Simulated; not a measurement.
# Hf2Cu2Si2, r2SCAN: a self-consistent calculation at fixed positions

Program: an electronic-structure code (development build), plane waves with its own PAW datasets. The cell is a known structure type with other elements put in, then strained and with its atoms displaced. It was generated, and needn't be a real material.

## Input

Lengths are in Å, energies in eV and positions fractional. Keys for the starting density, mixing and convergence are left out.

```yaml
crystal:
  lattice:
    - [3.226971, -0.049713, -0.006056]
    - [-0.049713, 3.312809, 0.016104]
    - [-0.013302, 0.035371, 7.216139]
  atoms:
    - { symbol: Hf, position: [0.010182, 0.510037, 0.24087] }
    - { symbol: Hf, position: [0.5122, 0.014192, 0.747684] }
    - { symbol: Cu, position: [0.00588, 0.482742, 0.604075] }
    - { symbol: Cu, position: [0.494061, 0.984185, 0.378779] }
    - { symbol: Si, position: [0.990696, 0.972583, 0.998433] }
    - { symbol: Si, position: [0.53811, 0.485441, 0.994458] }
kpoints:
  mp_grid: { grid: [6, 5, 3], shift: [0.5, 0.5, 0.5] }
magnetization:
  spin_polarized: false
scf:
  occupations: { method: cold, width: 0.0254 }
  lower_state_search: "off"
hamiltonian:
  pseudopotentials: { kind: paw }
  xc: r2scan
basis:
  ecutwfc: 500
```

## Result

- Free energy: -46002.2186 eV per cell, -7667.0364 eV per atom (its zero depends on the PAW datasets)
- Energy extrapolated to zero smearing: -46002.2187 eV per cell
- Valence electrons: 98
- k-points at the start of the run: 45
- Spin: not polarised

Electrons near each atom are the smooth valence density's integral over a sphere (radii in Å: Hf 1.40, Cu 1.40, Si 1.40). The spheres may overlap, only waves up to 11 Å⁻¹ are summed, and the values aren't ionic charges.

| Atom | Electrons |
|---|---|
| Hf 1 | 24.90 |
| Hf 2 | 24.82 |
| Cu 3 | 18.94 |
| Cu 4 | 18.95 |
| Si 5 | 4.78 |
| Si 6 | 4.78 |

Long-wave Fourier components of the smooth valence density, as its integral over the cell times exp(-iG·r), in electrons:

| h k l | d, Å | Re | Im |
|---|---|---|---|
| 0 0 1 | 7.216 | -19.8 | -1.30 |
| 0 0 2 | 3.608 | -30.6 | -2.13 |
| 0 1 0 | 3.312 | -0.05 | -0.49 |
| 1 0 0 | 3.226 | 0.07 | -0.42 |
| 0 1 1 | 3.021 | 4.39 | 16.5 |
| 0 1 -1 | 2.999 | -4.91 | -15.6 |
| 1 0 -1 | 2.949 | 2.76 | 16.8 |
| 1 0 1 | 2.941 | -2.22 | -14.6 |
| 0 1 2 | 2.451 | -5.40 | 27.1 |
| 0 1 -2 | 2.428 | -0.27 | -26.7 |
| 1 0 -2 | 2.409 | 2.90 | 26.7 |
| 0 0 3 | 2.405 | 12.3 | 2.03 |
| 1 0 2 | 2.401 | 2.78 | -26.9 |
| 1 -1 0 | 2.347 | -53.1 | 2.27 |

This state isn't known to be the ground state.
